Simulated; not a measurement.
# SnSe4Cu2Zn, BLYP: a self-consistent calculation at fixed positions

Program: an electronic-structure code (development build), plane waves with its own PAW datasets. The cell is strained, with displaced atoms. It was generated, and needn't be a real material.

## Input

Lengths are in Å, energies in eV and positions fractional. Keys for the starting density, mixing and convergence are left out.

```yaml
crystal:
  lattice:
    - [-0.13198, 5.925132, 0.199528]
    - [5.70448, -0.13198, 0.014239]
    - [2.772059, 2.697724, -5.714144]
  atoms:
    - { symbol: Sn, position: [0.505512, 0.479242, 0.009966] }
    - { symbol: Se, position: [0.629273, 0.638993, 0.246123] }
    - { symbol: Se, position: [0.349958, 0.865217, 0.752083] }
    - { symbol: Se, position: [0.106434, 0.098277, 0.262605] }
    - { symbol: Se, position: [0.910939, 0.382417, 0.734934] }
    - { symbol: Cu, position: [0.736827, 0.266885, 0.485207] }
    - { symbol: Cu, position: [0.239699, 0.743723, 0.48442] }
    - { symbol: Zn, position: [0.99445, 0.0034, 0.99506] }
kpoints:
  mp_grid: { grid: [4, 4, 3], shift: [0.5, 0.5, 0.5] }
magnetization:
  spin_polarized: false
scf:
  occupations: { method: fermi_dirac }
  lower_state_search: "off"
hamiltonian:
  pseudopotentials: { kind: paw }
  xc: blyp
basis:
  ecutwfc: 420
```

## Result

- Free energy: -44561.0864 eV per cell, -5570.1358 eV per atom (its zero depends on the PAW datasets)
- Energy extrapolated to zero smearing: -44561.0649 eV per cell
- Valence electrons: 128
- k-points at the start of the run: 24
- Spin: not polarised

Electrons near each atom are the smooth valence density's integral over a sphere (radii in Å: Sn 1.40, Se 1.40, Cu 1.40, Zn 1.40). The spheres may overlap, only waves up to 11 Å⁻¹ are summed, and the values aren't ionic charges.

| Atom | Electrons |
|---|---|
| Sn 1 | 12.25 |
| Se 2 | 15.18 |
| Se 3 | 15.04 |
| Se 4 | 15.10 |
| Se 5 | 15.08 |
| Cu 6 | 18.34 |
| Cu 7 | 18.57 |
| Zn 8 | 11.33 |

Long-wave Fourier components of the smooth valence density, as its integral over the cell times exp(-iG·r), in electrons:

| h k l | d, Å | Re | Im |
|---|---|---|---|
| 0 0 1 | 5.811 | -14.5 | -3.70 |
| 1 0 0 | 5.419 | 3.81 | -1.71 |
| 0 1 0 | 5.132 | -1.86 | 2.05 |
| 1 0 1 | 5.129 | 2.52 | 4.07 |
| 0 1 1 | 5.103 | 3.30 | -1.93 |
| 1 -1 0 | 4.200 | -12.7 | -3.43 |
| 1 1 1 | 4.012 | -12.8 | -4.72 |
| 1 -1 -1 | 3.475 | 50.1 | 46.7 |
| 1 1 0 | 3.384 | 49.7 | -43.5 |
| 1 0 -1 | 3.346 | -5.95 | -2.03 |
| 1 -1 1 | 3.337 | 46.6 | -41.4 |
| 1 1 2 | 3.225 | 44.6 | 52.5 |
| 0 1 -1 | 3.215 | 1.16 | 1.97 |
| 0 1 2 | 3.193 | -3.39 | 0.31 |

This state isn't known to be the ground state.
